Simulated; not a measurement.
# Mg2Pd2Li2Sn2, r2SCAN: a self-consistent calculation at fixed positions

Program: an electronic-structure code (development build), plane waves with its own PAW datasets. The cell is a known structure type with other elements put in, at an estimated volume. It was generated, and needn't be a real material.

## Input

Lengths are in Å, energies in eV and positions fractional. Keys for the starting density, mixing and convergence are left out.

```yaml
crystal:
  lattice:
    - [3.18625518, 6.37251036, 3.18625518]
    - [3.18625518, 0.0, 3.18625518]
    - [-3.18625518, 0.0, 3.18625518]
  atoms:
    - { symbol: Mg, position: [0.0, 0.5, 0.5], spin: 0.0 }
    - { symbol: Mg, position: [0.5, 0.5, 0.0], spin: 0.0 }
    - { symbol: Pd, position: [0.25, 0.25, 0.0], spin: 1.0 }
    - { symbol: Pd, position: [0.75, 0.25, 0.5], spin: -1.0 }
    - { symbol: Li, position: [0.25, 0.75, 0.5], spin: 0.0 }
    - { symbol: Li, position: [0.75, 0.75, 0.0], spin: 0.0 }
    - { symbol: Sn, position: [0.0, 0.0, 0.0], spin: 0.0 }
    - { symbol: Sn, position: [0.5, 0.0, 0.5], spin: 0.0 }
kpoints:
  mp_grid: { grid: [3, 5, 4], shift: [0.0, 0.5, 0.5] }
magnetization:
  spin_polarized: true
scf:
  occupations: { method: gaussian, width: 0.0474 }
hamiltonian:
  pseudopotentials: { kind: paw }
  xc: r2scan
basis:
  ecutwfc: 500
```

## Result

- Free energy: -30316.5566 eV per cell, -3789.5696 eV per atom (its zero depends on the PAW datasets)
- Energy extrapolated to zero smearing: -30316.5554 eV per cell
- Valence electrons: 90
- k-points at the start of the run: 16
- Spin: collinear, with every site's spin moment under 0.01 μB

Electrons near each atom are the smooth valence density's integral over a sphere (radii in Å: Mg 1.40, Pd 1.40, Li 1.40, Sn 1.40). The spheres may overlap, only waves up to 11 Å⁻¹ are summed, and the values aren't ionic charges.

| Atom | Electrons |
|---|---|
| Mg 1 | 9.06 |
| Mg 2 | 9.06 |
| Pd 3 | 17.48 |
| Pd 4 | 17.48 |
| Li 5 | 2.91 |
| Li 6 | 2.91 |
| Sn 7 | 12.42 |
| Sn 8 | 12.42 |

Long-wave Fourier components of the smooth valence density, as its integral over the cell times exp(-iG·r), in electrons:

| h k l | d, Å | Re | Im |
|---|---|---|---|
| 0 1 0 | 3.679 | 3.68 | -22.7 |
| 1 0 1 | 3.679 | 3.67 | -22.7 |
| 1 0 -1 | 3.679 | 3.67 | -22.7 |
| 2 1 0 | 3.679 | 3.69 | 22.7 |
| 1 1 1 | 3.186 | 3.42 | -0.01 |
| 1 1 -1 | 3.186 | 3.42 | -0.01 |
| 2 0 0 | 3.186 | 3.42 | -0.01 |
| 3 1 1 | 2.253 | 44.8 | 0.01 |
| 3 1 -1 | 2.253 | 44.8 | 0.01 |
| 0 0 2 | 2.253 | 44.8 | 0.00 |
| 1 -1 1 | 2.253 | 44.8 | 0.00 |
| 1 -1 -1 | 2.253 | 44.8 | 0.00 |
| 2 2 0 | 2.253 | 44.8 | 0.00 |
| 0 1 -2 | 1.921 | -1.39 | -10.9 |

This state isn't known to be the ground state.
